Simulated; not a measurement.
# Ru3O8C2, PBE: a self-consistent calculation at fixed positions

Program: an electronic-structure code (development build), plane waves with its own PAW datasets. The cell is a known structure type with other elements put in, then strained and with its atoms displaced. It was generated, and needn't be a real material.

## Input

Lengths are in Å, energies in eV and positions fractional. Keys for the starting density, mixing and convergence are left out.

```yaml
crystal:
  lattice:
    - [1.632262, -4.289384, -0.040627]
    - [1.703441, -1.828069, -3.946972]
    - [4.796371, 4.382133, -0.016551]
  atoms:
    - { symbol: Ru, position: [0.421046, 0.813135, 0.639815] }
    - { symbol: Ru, position: [0.518342, 0.219598, 0.372382] }
    - { symbol: O, position: [0.661205, 0.670873, 0.003516] }
    - { symbol: O, position: [0.359466, 0.330792, 0.978618] }
    - { symbol: Ru, position: [0.03868, 0.967052, 0.013334] }
    - { symbol: O, position: [0.092253, 0.211938, 0.335544] }
    - { symbol: O, position: [0.034573, 0.719461, 0.322425] }
    - { symbol: O, position: [0.612843, 0.700773, 0.317689] }
    - { symbol: O, position: [0.993683, 0.759258, 0.691478] }
    - { symbol: O, position: [0.398372, 0.341745, 0.695206] }
    - { symbol: O, position: [0.988817, 0.281499, 0.710402] }
    - { symbol: C, position: [0.84671, 0.612436, 0.269091] }
    - { symbol: C, position: [0.118437, 0.442713, 0.719569] }
kpoints:
  mp_grid: { grid: [5, 5, 3], shift: [0.0, 0.5, 0.0] }
magnetization:
  spin_polarized: false
scf:
  occupations: { method: fermi_dirac }
  lower_state_search: "off"
hamiltonian:
  pseudopotentials: { kind: paw }
  xc: pbe
basis:
  ecutwfc: 420
```

## Result

- Free energy: -22649.2983 eV per cell, -1742.2537 eV per atom (its zero depends on the PAW datasets)
- Energy extrapolated to zero smearing: -22649.0703 eV per cell
- Valence electrons: 104
- k-points at the start of the run: 38
- Spin: not polarised

Electrons near each atom are the smooth valence density's integral over a sphere (radii in Å: Ru 1.40, O 0.95, C 1.06). The spheres may overlap, only waves up to 11 Å⁻¹ are summed, and the values aren't ionic charges.

| Atom | Electrons |
|---|---|
| Ru 1 | 14.98 |
| Ru 2 | 15.15 |
| O 3 | 5.65 |
| O 4 | 5.64 |
| Ru 5 | 14.60 |
| O 6 | 5.80 |
| O 7 | 6.25 |
| O 8 | 6.34 |
| O 9 | 6.04 |
| O 10 | 6.16 |
| O 11 | 6.21 |
| C 12 | 7.11 |
| C 13 | 7.39 |

Long-wave Fourier components of the smooth valence density, as its integral over the cell times exp(-iG·r), in electrons:

| h k l | d, Å | Re | Im |
|---|---|---|---|
| 0 0 1 | 5.866 | -7.24 | 1.12 |
| 0 1 0 | 3.920 | 4.06 | 3.22 |
| 1 1 0 | 3.905 | -1.79 | 0.95 |
| 1 0 -1 | 3.890 | 3.63 | 0.95 |
| 0 1 1 | 3.693 | 0.02 | 0.84 |
| 1 1 -1 | 3.663 | 3.09 | -3.75 |
| 1 0 0 | 3.582 | -1.70 | -8.76 |
| 1 0 -2 | 2.983 | 3.39 | 2.49 |
| 1 1 1 | 2.952 | 12.7 | 1.49 |
| 0 1 -1 | 2.950 | 6.31 | 3.65 |
| 0 0 2 | 2.933 | -5.92 | 1.94 |
| 0 1 2 | 2.676 | 22.7 | -2.13 |
| 1 1 -2 | 2.657 | 21.7 | 5.13 |
| 1 0 1 | 2.600 | 18.2 | 1.95 |

This state isn't known to be the ground state.
